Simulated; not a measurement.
# Si2Cr2S2, HSE06: a self-consistent calculation at fixed positions

Program: an electronic-structure code (development build), plane waves with its own PAW datasets. The cell is a known structure type with other elements put in, at an estimated volume. It was generated, and needn't be a real material.

## Input

Lengths are in Å, energies in eV and positions fractional. Keys for the starting density, mixing and convergence are left out.

```yaml
crystal:
  lattice:
    - [3.46976956, 0.0, 0.0]
    - [0.0, 3.46976956, 0.0]
    - [0.0, 0.0, 7.68923988]
  atoms:
    - { symbol: Si, position: [0.0, 0.0, 0.0], spin: 0.0 }
    - { symbol: Si, position: [0.5, 0.5, 0.0], spin: 0.0 }
    - { symbol: Cr, position: [0.0, 0.5, 0.277], spin: 3.0 }
    - { symbol: Cr, position: [0.5, 0.0, 0.723], spin: 3.0 }
    - { symbol: S, position: [0.0, 0.5, 0.622], spin: 0.0 }
    - { symbol: S, position: [0.5, 0.0, 0.378], spin: 0.0 }
kpoints:
  mp_grid: { grid: [3, 3, 1], shift: [0, 0, 0] }
magnetization:
  spin_polarized: true
scf:
  occupations: { method: fermi_dirac }
hamiltonian:
  pseudopotentials: { kind: paw }
  xc: hse06
basis:
  ecutwfc: 420
```

## Result

The hybrid ran on the mesh above. Its free energy and density were then corrected to a 5×5×3 mesh, by adding the change that a PBE run showed between the two meshes.

- Free energy: -9831.8259 eV per cell, -1638.6376 eV per atom (its zero depends on the PAW datasets)
- Valence electrons: 48
- Spin: collinear
- Total spin moment of the cell: about 5.0 μB

Electrons near each atom are the smooth valence density's integral over a sphere (radii in Å: Si 1.40, Cr 1.40, S 1.32). The spheres may overlap, only waves up to 11 Å⁻¹ are summed, and the values aren't ionic charges. The spin moments are the program's own, from other spheres that don't overlap.

| Atom | Electrons | Spin moment, μB |
|---|---|---|
| Si 1 | 3.54 | -0.23 |
| Si 2 | 3.54 | -0.23 |
| Cr 3 | 13.14 | 3.16 |
| Cr 4 | 13.14 | 3.16 |
| S 5 | 5.33 | -0.36 |
| S 6 | 5.33 | -0.36 |

Long-wave Fourier components of the smooth valence density, as its integral over the cell times exp(-iG·r), in electrons:

| h k l | d, Å | Re | Im |
|---|---|---|---|
| 0 0 1 | 7.689 | -5.44 | 0.00 |
| 0 0 2 | 3.845 | -16.3 | 0.00 |
| 0 1 1 | 3.163 | 0.00 | 15.1 |
| 0 1 -1 | 3.163 | 0.00 | -15.1 |
| 1 0 1 | 3.163 | 0.00 | -15.1 |
| 1 0 -1 | 3.163 | 0.00 | 15.1 |
| 0 1 2 | 2.576 | 0.00 | -1.70 |
| 0 1 -2 | 2.576 | 0.00 | 1.70 |
| 1 0 2 | 2.576 | 0.00 | 1.70 |
| 1 0 -2 | 2.576 | 0.00 | -1.70 |
| 0 0 3 | 2.563 | 11.7 | 0.00 |
| 1 1 0 | 2.454 | -18.5 | 0.00 |
| 1 -1 0 | 2.454 | -18.6 | 0.00 |
| 1 1 1 | 2.337 | 5.35 | 0.00 |

This state isn't known to be the ground state. A hybrid can settle in a wrong state on a partly filled d or f shell, so these values are doubtful.
